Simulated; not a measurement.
# Te6Sn2, a composed functional: a self-consistent calculation at fixed positions

Program: an electronic-structure code (development build), plane waves with its own PAW datasets. The cell is a known structure type with other elements put in, then strained and with its atoms displaced. It was generated, and needn't be a real material.

## Input

Lengths are in Å, energies in eV and positions fractional. Keys for the starting density, mixing and convergence are left out.

```yaml
crystal:
  lattice:
    - [4.42539, 2.594144, 4.08279]
    - [-4.343846, 2.411253, 4.108108]
    - [-0.117616, -4.888389, 4.024327]
  atoms:
    - { symbol: Te, position: [0.723242, 0.270751, 0.782768] }
    - { symbol: Te, position: [0.815126, 0.845916, 0.223132] }
    - { symbol: Te, position: [0.287455, 0.779407, 0.7461] }
    - { symbol: Te, position: [0.19724, 0.780167, 0.178782] }
    - { symbol: Te, position: [0.673672, 0.238766, 0.223887] }
    - { symbol: Te, position: [0.196515, 0.216254, 0.782311] }
    - { symbol: Sn, position: [0.237689, 0.253418, 0.229338] }
    - { symbol: Sn, position: [0.695261, 0.709455, 0.781946] }
kpoints:
  mp_grid: { grid: [3, 3, 3], shift: [0.5, 0.0, 0.0] }
magnetization:
  spin_polarized: false
scf:
  occupations: { method: methfessel_paxton, width: 0.0361 }
  lower_state_search: "off"
hamiltonian:
  pseudopotentials: { kind: paw }
  xc: { exchange: rpbe, correlation: vwn5 }
basis:
  ecutwfc: 420
```

## Result

- Free energy: -54469.2681 eV per cell, -6808.6585 eV per atom (its zero depends on the PAW datasets)
- Energy extrapolated to zero smearing: -54469.2677 eV per cell
- Valence electrons: 124
- k-points at the start of the run: 14
- Spin: not polarised

Electrons near each atom are the smooth valence density's integral over a sphere (radii in Å: Te 1.40, Sn 1.40). The spheres may overlap, only waves up to 11 Å⁻¹ are summed, and the values aren't ionic charges.

| Atom | Electrons |
|---|---|
| Te 1 | 14.14 |
| Te 2 | 14.31 |
| Te 3 | 14.21 |
| Te 4 | 14.26 |
| Te 5 | 14.24 |
| Te 6 | 14.11 |
| Sn 7 | 12.17 |
| Sn 8 | 12.23 |

Long-wave Fourier components of the smooth valence density, as its integral over the cell times exp(-iG·r), in electrons:

| h k l | d, Å | Re | Im |
|---|---|---|---|
| 1 0 0 | 6.515 | -0.47 | -1.73 |
| 0 1 0 | 6.372 | 11.8 | -2.93 |
| 0 0 1 | 6.266 | 19.8 | 1.17 |
| 0 1 1 | 4.770 | 1.64 | -8.80 |
| 1 1 0 | 4.752 | 9.89 | 1.13 |
| 1 0 1 | 4.675 | 4.07 | -8.53 |
| 1 -1 0 | 4.382 | -0.45 | -7.96 |
| 1 0 -1 | 4.372 | -1.03 | 7.64 |
| 0 1 -1 | 4.217 | 2.04 | 9.02 |
| 1 1 1 | 4.071 | 35.1 | 1.13 |
| 1 -1 -1 | 3.659 | 5.31 | -0.07 |
| 1 1 -1 | 3.554 | -27.3 | 1.07 |
| 1 -1 1 | 3.526 | -6.13 | -5.43 |
| 2 0 0 | 3.257 | -62.5 | -19.0 |

This state isn't known to be the ground state.
